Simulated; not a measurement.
# Pd4B4Zn2, BLYP with spin-orbit coupling: a self-consistent calculation at fixed positions

Program: an electronic-structure code (development build), plane waves with its own PAW datasets. The cell is a known structure type with other elements put in, then strained and with its atoms displaced. It was generated, and needn't be a real material.

## Input

Lengths are in Å, energies in eV and positions fractional. Keys for the starting density, mixing and convergence are left out.

```yaml
crystal:
  lattice:
    - [0.067169, 4.125527, 2.598132]
    - [-0.031658, -4.141614, 2.623999]
    - [5.028644, 0.065927, -2.577623]
  atoms:
    - { symbol: Pd, position: [0.706584, 0.499428, 0.997841] }
    - { symbol: Pd, position: [0.970508, 0.74824, 0.469929] }
    - { symbol: Pd, position: [0.27883, 0.51663, 0.979866] }
    - { symbol: Pd, position: [0.998019, 0.230145, 0.491021] }
    - { symbol: B, position: [0.702015, 0.823598, 0.254537] }
    - { symbol: B, position: [0.063693, 0.451356, 0.264251] }
    - { symbol: B, position: [0.30376, 0.16942, 0.730065] }
    - { symbol: B, position: [0.939092, 0.552933, 0.773137] }
    - { symbol: Zn, position: [0.351851, 0.114132, 0.250776] }
    - { symbol: Zn, position: [0.594402, 0.889606, 0.746761] }
kpoints:
  mp_grid: { grid: [5, 5, 4], shift: [0.0, 0.5, 0.5] }
magnetization:
  noncollinear: true
  spin_orbit: true
scf:
  occupations: { method: fermi_dirac }
hamiltonian:
  pseudopotentials: { kind: paw_fr }
  xc: blyp
basis:
  ecutwfc: 420
```

## Result

- Free energy: -35226.7533 eV per cell, -3522.6753 eV per atom (its zero depends on the PAW datasets)
- Energy extrapolated to zero smearing: -35226.7192 eV per cell
- Valence electrons: 108
- k-points at the start of the run: 50
- Spin: spinor wavefunctions, with every site's spin moment under 0.01 μB

Electrons near each atom are the smooth valence density's integral over a sphere (radii in Å: Pd 1.40, B 1.15, Zn 1.40). The spheres may overlap, only waves up to 11 Å⁻¹ are summed, and the values aren't ionic charges.

| Atom | Electrons |
|---|---|
| Pd 1 | 18.98 |
| Pd 2 | 18.77 |
| Pd 3 | 18.80 |
| Pd 4 | 18.76 |
| B 5 | 4.50 |
| B 6 | 3.45 |
| B 7 | 3.89 |
| B 8 | 3.45 |
| Zn 9 | 11.26 |
| Zn 10 | 11.27 |

Long-wave Fourier components of the smooth valence density, as its integral over the cell times exp(-iG·r), in electrons:

| h k l | d, Å | Re | Im |
|---|---|---|---|
| 0 0 1 | 5.045 | -0.29 | -1.63 |
| 1 -1 0 | 4.133 | 6.65 | 0.12 |
| 1 0 0 | 4.070 | 9.98 | 0.11 |
| 0 1 -1 | 4.056 | -21.2 | 3.51 |
| 0 1 0 | 4.053 | -13.4 | 1.45 |
| 1 0 -1 | 4.000 | -24.3 | 3.42 |
| 1 -1 1 | 3.234 | -15.2 | -3.78 |
| 1 -1 -1 | 3.161 | 16.2 | 3.28 |
| 1 0 1 | 2.704 | -33.2 | -6.81 |
| 0 1 -2 | 2.680 | -27.4 | 4.16 |
| 0 1 1 | 2.677 | -30.0 | -0.11 |
| 1 0 -2 | 2.642 | 23.6 | -1.34 |
| 1 1 -1 | 2.611 | 6.65 | -0.42 |
| 0 0 2 | 2.522 | 19.4 | 7.69 |

This state isn't known to be the ground state.
